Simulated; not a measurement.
# ZrS, PBE: a self-consistent calculation at fixed positions

Program: an electronic-structure code (development build), plane waves with its own PAW datasets. The cell is a known structure type with other elements put in, at an estimated volume. It was generated, and needn't be a real material.

## Input

Lengths are in Å, energies in eV and positions fractional. Keys for the starting density, mixing and convergence are left out.

```yaml
crystal:
  lattice:
    - [0.0, 2.617087, 2.617087]
    - [2.617087, 0.0, 2.617087]
    - [2.617087, 2.617087, 0.0]
  atoms:
    - { symbol: Zr, position: [0.0, 0.0, 0.0] }
    - { symbol: S, position: [0.5, 0.5, 0.5] }
kpoints:
  mp_grid: { grid: [6, 6, 6], shift: [0.0, 0.0, 0.0] }
magnetization:
  spin_polarized: false
scf:
  occupations: { method: cold, width: 0.0939 }
  lower_state_search: "off"
hamiltonian:
  pseudopotentials: { kind: paw }
  xc: pbe
basis:
  ecutwfc: 420
```

## Result

- Free energy: -5088.6399 eV per cell, -2544.3200 eV per atom (its zero depends on the PAW datasets)
- Energy extrapolated to zero smearing: -5088.6377 eV per cell
- Valence electrons: 18
- k-points at the start of the run: 16
- Spin: not polarised

Electrons near each atom are the smooth valence density's integral over a sphere (radii in Å: Zr 1.40, S 1.32). The spheres may overlap, only waves up to 11 Å⁻¹ are summed, and the values aren't ionic charges.

| Atom | Electrons |
|---|---|
| Zr 1 | 10.13 |
| S 2 | 5.66 |

Long-wave Fourier components of the smooth valence density, as its integral over the cell times exp(-iG·r), in electrons:

| h k l | d, Å | Re | Im |
|---|---|---|---|
| 0 0 1 | 3.022 | 3.29 | 0.00 |
| 0 1 0 | 3.022 | 3.29 | 0.00 |
| 1 0 0 | 3.022 | 3.29 | 0.00 |
| 1 1 1 | 3.022 | 3.29 | 0.00 |
| 0 1 1 | 2.617 | 6.94 | 0.00 |
| 1 0 1 | 2.617 | 6.94 | 0.00 |
| 1 1 0 | 2.617 | 6.94 | 0.00 |
| 0 1 -1 | 1.851 | 3.20 | 0.00 |
| 1 0 -1 | 1.851 | 3.20 | 0.00 |
| 1 1 2 | 1.851 | 3.20 | 0.00 |
| 1 2 1 | 1.851 | 3.20 | 0.00 |
| 1 -1 0 | 1.851 | 3.20 | 0.00 |
| 2 1 1 | 1.851 | 3.20 | 0.00 |
| 0 1 2 | 1.578 | 1.66 | 0.00 |

This state isn't known to be the ground state.
